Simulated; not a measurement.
# Sb2Mg2Ca, a composed functional: a self-consistent calculation at fixed positions

Program: an electronic-structure code (development build), plane waves with its own PAW datasets. The cell is a crystal's, with a point defect. It was generated, and needn't be a real material.

## Input

Lengths are in Å, energies in eV and positions fractional. Keys for the starting density, mixing and convergence are left out.

```yaml
crystal:
  lattice:
    - [2.331459, 4.021159, -0.007512]
    - [-2.304469, 4.005577, 0.001443]
    - [-0.01454, -0.005689, 7.578248]
  atoms:
    - { symbol: Sb, position: [0.354326, 0.345258, 0.627625] }
    - { symbol: Mg, position: [0.720653, 0.6087, 0.429181] }
    - { symbol: Mg, position: [0.34204, 0.29361, 0.244834] }
    - { symbol: Sb, position: [0.63916, 0.643847, 0.730483] }
    - { symbol: Ca, position: [0.007398, 0.956075, 0.005706] }
kpoints:
  mp_grid: { grid: [3, 3, 1], shift: [0, 0, 0] }
magnetization:
  spin_polarized: false
scf:
  occupations: { method: cold, width: 0.102 }
hamiltonian:
  pseudopotentials: { kind: paw }
  xc:
    exchange: pbe
    correlation: pbe
    exx: { coeff: 0.276, omega: 0.218 }
basis:
  ecutwfc: 420
```

## Result

The hybrid ran on the mesh above. Its free energy and density were then corrected to a 5×5×3 mesh, by adding the change that a PBE run showed between the two meshes.

- Free energy: -18642.3412 eV per cell, -3728.4682 eV per atom (its zero depends on the PAW datasets)
- Valence electrons: 60
- k-points at the start of the run: 5
- Spin: not polarised

Electrons near each atom are the smooth valence density's integral over a sphere (radii in Å: Sb 1.40, Mg 1.40, Ca 1.40). The spheres may overlap, only waves up to 11 Å⁻¹ are summed, and the values aren't ionic charges.

| Atom | Electrons |
|---|---|
| Sb 1 | 13.30 |
| Mg 2 | 9.20 |
| Mg 3 | 8.94 |
| Sb 4 | 13.48 |
| Ca 5 | 8.31 |

Long-wave Fourier components of the smooth valence density, as the integral over the cell of the density times exp(-iG·r), in electrons:

| h k l | d, Å | Re | Im |
|---|---|---|---|
| 0 0 1 | 7.578 | -10.4 | 9.62 |
| 1 0 0 | 4.026 | -12.7 | 0.59 |
| 1 1 0 | 4.013 | -8.08 | 0.17 |
| 0 1 0 | 4.003 | -14.7 | -1.18 |
| 0 0 2 | 3.789 | -6.90 | -8.04 |
| 1 0 -1 | 3.562 | 17.5 | 3.71 |
| 1 0 1 | 3.550 | 7.28 | -8.99 |
| 1 1 -1 | 3.549 | 5.73 | 0.14 |
| 1 1 1 | 3.545 | 17.4 | 4.14 |
| 0 1 1 | 3.543 | 8.85 | -3.97 |
| 0 1 -1 | 3.536 | 23.0 | 7.82 |
| 1 0 -2 | 2.765 | 23.8 | -1.49 |
| 1 1 -2 | 2.757 | -1.70 | -0.55 |
| 0 1 2 | 2.755 | -0.30 | 6.18 |

This state isn't known to be the ground state.
